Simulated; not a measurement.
# WSr2O6Co, r2SCAN: a self-consistent calculation at fixed positions

Program: an electronic-structure code (development build), plane waves with its own PAW datasets. The cell is a slab in vacuum. It was generated, and needn't be a real material.

## Input

Lengths are in Å, energies in eV and positions fractional. Keys for the starting density, mixing and convergence are left out.

```yaml
crystal:
  lattice:
    - [5.627067, 0.0, 0.0]
    - [-2.994999, 4.870304, 0.0]
    - [0.0, 0.0, 17.479443]
  atoms:
    - { symbol: W, position: [0.182631, 0.740527, 0.159777], spin: 1.0 }
    - { symbol: Sr, position: [0.52816, 0.432827, 0.231894] }
    - { symbol: Sr, position: [0.84958, 0.108789, 0.098461] }
    - { symbol: O, position: [0.368715, 0.130594, 0.104084] }
    - { symbol: O, position: [0.007946, 0.939317, 0.230751] }
    - { symbol: O, position: [0.017112, 0.43018, 0.230029] }
    - { symbol: O, position: [0.355453, 0.605804, 0.092011] }
    - { symbol: O, position: [0.527864, 0.938881, 0.236835] }
    - { symbol: O, position: [0.873457, 0.62999, 0.099127] }
    - { symbol: Co, position: [0.523872, 0.427961, 0.034793], spin: -3.0 }
kpoints:
  mp_grid: { grid: [4, 4, 1], shift: [0.0, 0.0, 0.0] }
magnetization:
  spin_polarized: true
scf:
  occupations: { method: gaussian, width: 0.1886 }
hamiltonian:
  pseudopotentials: { kind: paw }
  xc: r2scan
basis:
  ecutwfc: 500
```

## Result

- Free energy: -26053.0315 eV per cell, -2605.3032 eV per atom (its zero depends on the PAW datasets)
- Energy extrapolated to zero smearing: -26052.9953 eV per cell
- Valence electrons: 87
- k-points at the start of the run: 10
- Spin: collinear
- Total spin moment of the cell: about -2.2 μB

Electrons near each atom are the smooth valence density's integral over a sphere (radii in Å: W 1.40, Sr 1.40, O 0.95, Co 1.39). The spheres may overlap, only waves up to 11 Å⁻¹ are summed, and the values aren't ionic charges. The spin moments are the program's own, from other spheres that don't overlap.

| Atom | Electrons | Spin moment, μB |
|---|---|---|
| W 1 | 12.88 | -0.03 |
| Sr 2 | 7.94 | 0.00 |
| Sr 3 | 7.97 | 0.00 |
| O 4 | 5.69 | -0.10 |
| O 5 | 5.50 | 0.28 |
| O 6 | 5.61 | -0.01 |
| O 7 | 5.74 | -0.04 |
| O 8 | 5.51 | 0.20 |
| O 9 | 5.79 | -0.04 |
| Co 10 | 16.53 | -2.09 |

Long-wave Fourier components of the smooth valence density, as its integral over the cell times exp(-iG·r), in electrons:

| h k l | d, Å | Re | Im |
|---|---|---|---|
| 0 0 1 | 17.479 | 49.2 | -58.7 |
| 0 0 2 | 8.740 | -8.05 | -49.2 |
| 0 0 3 | 5.827 | -14.1 | -11.1 |
| 1 -1 0 | 4.950 | 3.98 | -11.1 |
| 0 1 0 | 4.870 | -13.8 | 1.84 |
| 1 0 0 | 4.793 | -10.7 | -4.81 |
| 1 -1 1 | 4.763 | 2.42 | -4.93 |
| 1 -1 -1 | 4.763 | 11.9 | -13.0 |
| 0 1 1 | 4.692 | -7.56 | 1.68 |
| 0 1 -1 | 4.692 | -18.3 | -4.99 |
| 1 0 1 | 4.623 | -16.6 | -1.71 |
| 1 0 -1 | 4.623 | -5.98 | -2.22 |
| 0 0 4 | 4.370 | 5.75 | -7.93 |
| 1 -1 2 | 4.307 | 7.47 | -2.34 |

This state isn't known to be the ground state.
